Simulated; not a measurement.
# KTbS2, r2SCAN +U: a self-consistent calculation at fixed positions

Program: an electronic-structure code (development build), plane waves with its own PAW datasets. The cell is strained, with displaced atoms. It was generated, and needn't be a real material.

## Input

Lengths are in Å, energies in eV and positions fractional. Keys for the starting density, mixing and convergence are left out.

```yaml
crystal:
  lattice:
    - [4.086933, 0.002335, 0.014132]
    - [-2.017352, 1.206044, 7.39071]
    - [2.041445, -3.511314, -0.010437]
  atoms:
    - { symbol: K, position: [0.095748, 0.994258, 0.907839] }
    - { symbol: Tb, position: [0.51229, 0.494924, 0.487411], spin: 6.0 }
    - { symbol: S, position: [0.358467, 0.721913, 0.115976] }
    - { symbol: S, position: [0.743091, 0.330055, 0.841456] }
kpoints:
  mp_grid: { grid: [5, 3, 5], shift: [0.0, 0.5, 0.0] }
magnetization:
  spin_polarized: true
scf:
  occupations: { method: fermi_dirac }
hamiltonian:
  pseudopotentials: { kind: paw }
  xc: r2scan
  hubbard:
    sites: [{ species: Tb, l: f, u: 4.78, j: 0.51 }]
    projectors: all-electron-ortho-atomic
basis:
  ecutwfc: 500
```

## Result

- Free energy: -13318.4439 eV per cell, -3329.6110 eV per atom (its zero depends on the PAW datasets)
- Energy extrapolated to zero smearing: -13318.4439 eV per cell
- Valence electrons: 40
- k-points at the start of the run: 38
- Spin: collinear
- Total spin moment of the cell: about 6.0 μB

Electrons near each atom are the smooth valence density's integral over a sphere (radii in Å: K 1.40, Tb 1.40, S 1.32). The spheres may overlap, only waves up to 11 Å⁻¹ are summed, and the values aren't ionic charges. The spin moments are the program's own, from other spheres that don't overlap.

| Atom | Electrons | Spin moment, μB |
|---|---|---|
| K 1 | 7.85 | 0.00 |
| Tb 2 | 16.76 | 5.93 |
| S 3 | 5.41 | -0.03 |
| S 4 | 5.53 | -0.03 |

Eigenvalues of the Hubbard occupation matrices (spin up; spin down):

- Tb 2 4f: 0.99 0.99 0.99 0.99 0.99 0.99 1.00; 0.00 0.00 0.01 0.01 0.02 0.04 1.00

Long-wave Fourier components of the smooth valence density, as its integral over the cell times exp(-iG·r), in electrons:

| h k l | d, Å | Re | Im |
|---|---|---|---|
| 0 1 0 | 7.391 | -12.6 | 0.41 |
| 0 2 0 | 3.696 | 13.7 | 3.10 |
| 1 0 0 | 3.496 | -10.3 | -1.49 |
| 1 -1 1 | 3.486 | -7.06 | 0.05 |
| 0 0 1 | 3.464 | -3.40 | 2.71 |
| 1 0 1 | 3.365 | 12.0 | 1.03 |
| 0 1 -1 | 3.358 | 11.4 | -1.69 |
| 1 -1 0 | 3.357 | 11.9 | -3.90 |
| 1 1 0 | 2.995 | 20.6 | -5.77 |
| 1 -2 1 | 2.977 | 21.4 | -0.44 |
| 0 1 1 | 2.954 | 17.8 | 4.01 |
| 0 2 -1 | 2.767 | -6.82 | -2.08 |
| 1 1 1 | 2.764 | -3.33 | -1.30 |
| 1 -2 0 | 2.749 | -3.06 | -1.37 |

This state isn't known to be the ground state. An open f shell has many self-consistent states, and a run often ends in a higher one.
